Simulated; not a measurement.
# TeRh3O6, PBE: a self-consistent calculation at fixed positions

Program: an electronic-structure code (development build), plane waves with its own PAW datasets. The cell is a known structure type with other elements put in, at an estimated volume. It was generated, and needn't be a real material.

## Input

Lengths are in Å, energies in eV and positions fractional. Keys for the starting density, mixing and convergence are left out.

```yaml
crystal:
  lattice:
    - [5.169055, 0.0, 0.0]
    - [-2.584528, 4.476536, 0.0]
    - [-2.584528, 1.492179, 4.64435]
  atoms:
    - { symbol: Te, position: [0.148, 0.852, 0.444] }
    - { symbol: Rh, position: [0.648, 0.352, 0.944] }
    - { symbol: Rh, position: [0.352, 0.648, 0.056] }
    - { symbol: O, position: [0.444, 0.25, 0.25] }
    - { symbol: O, position: [0.75, 0.944, 0.25] }
    - { symbol: O, position: [0.056, 0.556, 0.25] }
    - { symbol: Rh, position: [0.852, 0.148, 0.556] }
    - { symbol: O, position: [0.556, 0.75, 0.75] }
    - { symbol: O, position: [0.25, 0.056, 0.75] }
    - { symbol: O, position: [0.944, 0.444, 0.75] }
kpoints:
  mp_grid: { grid: [4, 4, 4], shift: [0.0, 0.0, 0.0] }
magnetization:
  spin_polarized: false
scf:
  occupations: { method: fermi_dirac }
  lower_state_search: "off"
hamiltonian:
  pseudopotentials: { kind: paw }
  xc: pbe
basis:
  ecutwfc: 420
```

## Result

- Free energy: -29582.4331 eV per cell, -2958.2433 eV per atom (its zero depends on the PAW datasets)
- Energy extrapolated to zero smearing: -29582.3461 eV per cell
- Valence electrons: 103
- k-points at the start of the run: 14
- Spin: not polarised

Electrons near each atom are the smooth valence density's integral over a sphere (radii in Å: Te 1.40, Rh 1.40, O 0.95). The spheres may overlap, only waves up to 11 Å⁻¹ are summed, and the values aren't ionic charges.

| Atom | Electrons |
|---|---|
| Te 1 | 14.59 |
| Rh 2 | 16.61 |
| Rh 3 | 16.67 |
| O 4 | 5.75 |
| O 5 | 5.75 |
| O 6 | 5.75 |
| Rh 7 | 16.69 |
| O 8 | 5.73 |
| O 9 | 5.73 |
| O 10 | 5.73 |

Long-wave Fourier components of the smooth valence density, as its integral over the cell times exp(-iG·r), in electrons:

| h k l | d, Å | Re | Im |
|---|---|---|---|
| 0 0 1 | 4.644 | 1.41 | 0.58 |
| 0 1 0 | 4.262 | -0.94 | -1.24 |
| 1 0 0 | 4.262 | -0.94 | 1.24 |
| 1 -1 -1 | 4.262 | -0.94 | -1.24 |
| 0 1 1 | 3.766 | -16.8 | 1.49 |
| 1 0 -1 | 3.766 | -16.8 | -1.49 |
| 1 -1 0 | 3.766 | -16.8 | 1.49 |
| 1 -1 -2 | 2.749 | -29.3 | 0.72 |
| 0 1 -1 | 2.749 | -29.3 | 0.72 |
| 1 0 1 | 2.749 | -29.3 | -0.72 |
| 1 -2 -1 | 2.584 | 24.5 | 0.04 |
| 1 1 0 | 2.584 | 24.5 | 0.04 |
| 2 -1 -1 | 2.584 | 24.5 | -0.04 |
| 0 1 2 | 2.366 | 0.06 | -1.02 |

This state isn't known to be the ground state.
